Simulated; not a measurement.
# Rh4B4Au4, a composed functional: a self-consistent calculation at fixed positions

Program: an electronic-structure code (development build), plane waves with its own PAW datasets. The cell is a known structure type with other elements put in, then strained and with its atoms displaced. It was generated, and needn't be a real material.

## Input

Lengths are in Å, energies in eV and positions fractional. Keys for the starting density, mixing and convergence are left out.

```yaml
crystal:
  lattice:
    - [-0.067627, 4.4173, 3.412162]
    - [-0.105699, -4.315726, 3.275415]
    - [5.523995, -0.029057, -3.476971]
  atoms:
    - { symbol: Rh, position: [0.642623, 0.629412, 0.266652] }
    - { symbol: Rh, position: [0.338969, 0.383282, 0.723905] }
    - { symbol: Rh, position: [0.133272, 0.59494, 0.233077] }
    - { symbol: Rh, position: [0.367436, 0.901137, 0.764202] }
    - { symbol: B, position: [0.686472, 0.295591, 0.948196] }
    - { symbol: B, position: [0.347726, 0.730601, 0.029911] }
    - { symbol: B, position: [0.486724, 0.605845, 0.540161] }
    - { symbol: B, position: [0.048137, 0.946741, 0.463207] }
    - { symbol: Au, position: [0.867685, 0.552591, 0.73111] }
    - { symbol: Au, position: [0.806491, 0.136678, 0.256437] }
    - { symbol: Au, position: [0.903346, 0.061167, 0.785063] }
    - { symbol: Au, position: [0.298568, 0.118909, 0.231239] }
kpoints:
  mp_grid: { grid: [4, 4, 4], shift: [0.0, 0.5, 0.5] }
magnetization:
  spin_polarized: false
scf:
  occupations: { method: fermi_dirac, width: 0.122 }
  lower_state_search: "off"
hamiltonian:
  pseudopotentials: { kind: paw }
  xc: { exchange: r2scan, correlation: pbesol }
basis:
  ecutwfc: 500
```

## Result

- Free energy: -79031.8483 eV per cell, -6585.9874 eV per atom (its zero depends on the PAW datasets)
- Energy extrapolated to zero smearing: -79031.7659 eV per cell
- Valence electrons: 156
- k-points at the start of the run: 32
- Spin: not polarised

Electrons near each atom are the smooth valence density's integral over a sphere (radii in Å: Rh 1.40, B 1.15, Au 1.40). The spheres may overlap, only waves up to 11 Å⁻¹ are summed, and the values aren't ionic charges.

| Atom | Electrons |
|---|---|
| Rh 1 | 16.54 |
| Rh 2 | 16.56 |
| Rh 3 | 16.47 |
| Rh 4 | 16.62 |
| B 5 | 2.96 |
| B 6 | 2.96 |
| B 7 | 2.96 |
| B 8 | 2.97 |
| Au 9 | 18.02 |
| Au 10 | 18.03 |
| Au 11 | 18.05 |
| Au 12 | 18.02 |

Long-wave Fourier components of the smooth valence density, as its integral over the cell times exp(-iG·r), in electrons:

| h k l | d, Å | Re | Im |
|---|---|---|---|
| 0 0 1 | 5.432 | 1.78 | -0.13 |
| 1 0 -1 | 4.894 | -0.21 | -5.69 |
| 0 1 -1 | 4.795 | 8.62 | -1.61 |
| 1 0 0 | 4.760 | 5.46 | -2.25 |
| 0 1 0 | 4.629 | 0.45 | -4.04 |
| 1 -1 0 | 4.365 | 1.57 | 1.62 |
| 1 -1 1 | 3.418 | -4.83 | 3.35 |
| 1 -1 -1 | 3.387 | -8.90 | -0.24 |
| 1 1 -1 | 3.339 | 0.76 | 0.05 |
| 1 0 -2 | 3.055 | 4.24 | -1.32 |
| 0 1 -2 | 3.042 | 0.21 | -5.96 |
| 1 0 1 | 2.958 | 2.50 | 0.96 |
| 0 1 1 | 2.915 | 4.44 | -1.73 |
| 1 1 -2 | 2.911 | 3.70 | -7.01 |

This state isn't known to be the ground state.
